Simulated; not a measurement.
# CoCl2, PBE0: a self-consistent calculation at fixed positions

Program: an electronic-structure code (development build), plane waves with its own PAW datasets. The cell matches entry 9014719 of the Crystallography Open Database, at 0.976 times its volume per atom.

## Input

Lengths are in Å, energies in eV and positions fractional. Keys for the starting density, mixing and convergence are left out.

```yaml
crystal:
  lattice:
    - [3.524734, 0.0, 0.0]
    - [-1.762367, 3.052511, 0.0]
    - [-1.762367, 1.0175, 5.740296]
  atoms:
    - { symbol: Co, position: [0.0, 0.0, 0.0], spin: 3.0 }
    - { symbol: Cl, position: [0.58913, 0.41087, 0.7674] }
    - { symbol: Cl, position: [0.41087, 0.58913, 0.2326] }
kpoints:
  mp_grid: { grid: [6, 6, 3], shift: [0, 0, 0] }
magnetization:
  spin_polarized: true
scf:
  occupations: { method: fermi_dirac, width: 0.1433 }
hamiltonian:
  pseudopotentials: { kind: paw }
  xc: pbe0
basis:
  ecutwfc: 420
```

## Result

- Free energy: -7288.5944 eV per cell, -2429.5315 eV per atom (its zero depends on the PAW datasets)
- Energy extrapolated to zero smearing: -7288.5944 eV per cell
- Valence electrons: 31
- k-points at the start of the run: 34
- Spin: collinear
- Total spin moment of the cell: about 3.0 μB

Electrons near each atom are the smooth valence density's integral over a sphere (radii in Å: Co 1.39, Cl 1.28). The spheres may overlap, only waves up to 11 Å⁻¹ are summed, and the values aren't ionic charges. The spin moments are the program's own, from other spheres that don't overlap.

| Atom | Electrons | Spin moment, μB |
|---|---|---|
| Co 1 | 16.15 | 2.68 |
| Cl 2 | 6.31 | 0.12 |
| Cl 3 | 6.31 | 0.12 |

Long-wave Fourier components of the smooth valence density, as its integral over the cell times exp(-iG·r), in electrons:

| h k l | d, Å | Re | Im |
|---|---|---|---|
| 0 0 1 | 5.740 | 16.5 | 0.00 |
| 0 1 0 | 3.006 | 6.44 | 0.00 |
| 1 0 0 | 3.006 | 6.44 | 0.00 |
| 1 -1 -1 | 3.006 | 6.44 | 0.00 |
| 1 0 -1 | 2.877 | 15.0 | 0.00 |
| 1 -1 0 | 2.877 | 15.0 | 0.00 |
| 0 1 1 | 2.877 | 15.0 | 0.00 |
| 0 0 2 | 2.870 | 5.82 | 0.00 |
| 0 1 -1 | 2.490 | 8.01 | 0.00 |
| 1 0 1 | 2.490 | 8.01 | 0.00 |
| 1 -1 -2 | 2.490 | 8.01 | 0.00 |
| 0 1 2 | 2.284 | 14.6 | 0.00 |
| 1 0 -2 | 2.284 | 14.6 | 0.00 |
| 1 -1 1 | 2.284 | 14.6 | 0.00 |

This state isn't known to be the ground state.
